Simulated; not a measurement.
# Ga2Cu, PBE: a self-consistent calculation at fixed positions

Program: an electronic-structure code (development build), plane waves with its own PAW datasets. The cell is strained, with displaced atoms. It was generated, and needn't be a real material.

## Input

Lengths are in Å, energies in eV and positions fractional. Keys for the starting density, mixing and convergence are left out.

```yaml
crystal:
  lattice:
    - [2.703128, 0.063142, 0.032656]
    - [0.063142, 2.808057, 0.021718]
    - [0.067378, 0.04481, 5.735073]
  atoms:
    - { symbol: Ga, position: [0.557116, 0.50594, 0.32898] }
    - { symbol: Ga, position: [0.522264, 0.467453, 0.700479] }
    - { symbol: Cu, position: [0.982991, 0.986982, 0.023113] }
kpoints:
  mp_grid: { grid: [7, 6, 3], shift: [0.5, 0.5, 0.0] }
magnetization:
  spin_polarized: false
scf:
  occupations: { method: gaussian, width: 0.0101 }
  lower_state_search: "off"
hamiltonian:
  pseudopotentials: { kind: paw }
  xc: pbe
basis:
  ecutwfc: 420
```

## Result

- Free energy: -14190.7254 eV per cell, -4730.2418 eV per atom (its zero depends on the PAW datasets)
- Energy extrapolated to zero smearing: -14190.7253 eV per cell
- Valence electrons: 45
- k-points at the start of the run: 63
- Spin: not polarised

Electrons near each atom are the smooth valence density's integral over a sphere (radii in Å: Ga 1.40, Cu 1.40). The spheres may overlap, only waves up to 11 Å⁻¹ are summed, and the values aren't ionic charges.

| Atom | Electrons |
|---|---|
| Ga 1 | 12.41 |
| Ga 2 | 12.34 |
| Cu 3 | 18.68 |

Long-wave Fourier components of the smooth valence density, as its integral over the cell times exp(-iG·r), in electrons:

| h k l | d, Å | Re | Im |
|---|---|---|---|
| 0 0 1 | 5.733 | 8.28 | -1.70 |
| 0 0 2 | 2.867 | 1.69 | -1.85 |
| 0 1 0 | 2.806 | -3.27 | -0.30 |
| 1 0 0 | 2.700 | -2.71 | 5.69 |
| 0 1 1 | 2.535 | 21.6 | -0.93 |
| 0 1 -1 | 2.506 | 17.4 | 3.79 |
| 1 0 1 | 2.465 | 20.6 | -3.15 |
| 1 0 -1 | 2.421 | 17.1 | 2.53 |
| 0 1 2 | 2.020 | 19.4 | -3.20 |
| 1 1 0 | 1.992 | 24.4 | -0.10 |
| 0 1 -2 | 1.990 | 20.7 | 6.91 |
| 1 0 2 | 1.989 | 18.6 | -5.56 |
| 1 0 -2 | 1.943 | 20.4 | 3.61 |
| 0 0 3 | 1.911 | 21.8 | -8.00 |

This state isn't known to be the ground state.
